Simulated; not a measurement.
# LaPd2Au2, r2SCAN0: a self-consistent calculation at fixed positions

Program: an electronic-structure code (development build), plane waves with its own PAW datasets. The cell is a known structure type with other elements put in, at an estimated volume. It was generated, and needn't be a real material.

## Input

Lengths are in Å, energies in eV and positions fractional. Keys for the starting density, mixing and convergence are left out.

```yaml
crystal:
  lattice:
    - [0.0, 4.318967, 0.0]
    - [4.318967, 0.0, 0.0]
    - [2.159484, 2.159484, -5.113906]
  atoms:
    - { symbol: La, position: [0.0, 0.0, 0.0] }
    - { symbol: Pd, position: [0.39, 0.39, 0.22] }
    - { symbol: Pd, position: [0.61, 0.61, 0.78] }
    - { symbol: Au, position: [0.75, 0.25, 0.5] }
    - { symbol: Au, position: [0.25, 0.75, 0.5] }
kpoints:
  mp_grid: { grid: [3, 3, 2], shift: [0, 0, 0] }
magnetization:
  spin_polarized: false
scf:
  occupations: { method: methfessel_paxton, width: 0.1136 }
hamiltonian:
  pseudopotentials: { kind: paw }
  xc: r2scan0
basis:
  ecutwfc: 500
```

## Result

The hybrid ran on the mesh above. Its free energy and density were then corrected to a 5×5×4 mesh, by adding the change that an r2SCAN run showed between the two meshes.

- Free energy: -46556.4773 eV per cell, -9311.2955 eV per atom (its zero depends on the PAW datasets)
- Valence electrons: 85
- k-points at the start of the run: 8
- Spin: not polarised

Electrons near each atom are the smooth valence density's integral over a sphere (radii in Å: La 1.40, Pd 1.40, Au 1.40). The spheres may overlap, only waves up to 11 Å⁻¹ are summed, and the values aren't ionic charges.

| Atom | Electrons |
|---|---|
| La 1 | 8.06 |
| Pd 2 | 17.82 |
| Pd 3 | 17.82 |
| Au 4 | 18.10 |
| Au 5 | 18.10 |

Long-wave Fourier components of the smooth valence density, as its integral over the cell times exp(-iG·r), in electrons:

| h k l | d, Å | Re | Im |
|---|---|---|---|
| 0 0 1 | 5.114 | -18.8 | 0.00 |
| 0 1 0 | 3.979 | -15.8 | 0.00 |
| 0 1 1 | 3.979 | -15.8 | 0.00 |
| 1 0 0 | 3.979 | -15.8 | 0.00 |
| 1 0 1 | 3.979 | -15.8 | 0.00 |
| 1 1 1 | 3.054 | 3.86 | 0.00 |
| 1 -1 0 | 3.054 | 3.87 | 0.00 |
| 0 1 2 | 2.676 | 13.3 | 0.00 |
| 0 1 -1 | 2.676 | 13.3 | 0.00 |
| 1 0 2 | 2.676 | 13.3 | 0.00 |
| 1 0 -1 | 2.676 | 13.3 | 0.00 |
| 1 1 2 | 2.622 | 27.5 | 0.00 |
| 1 -1 1 | 2.622 | 27.5 | 0.00 |
| 1 -1 -1 | 2.622 | 27.5 | 0.00 |

This state isn't known to be the ground state.
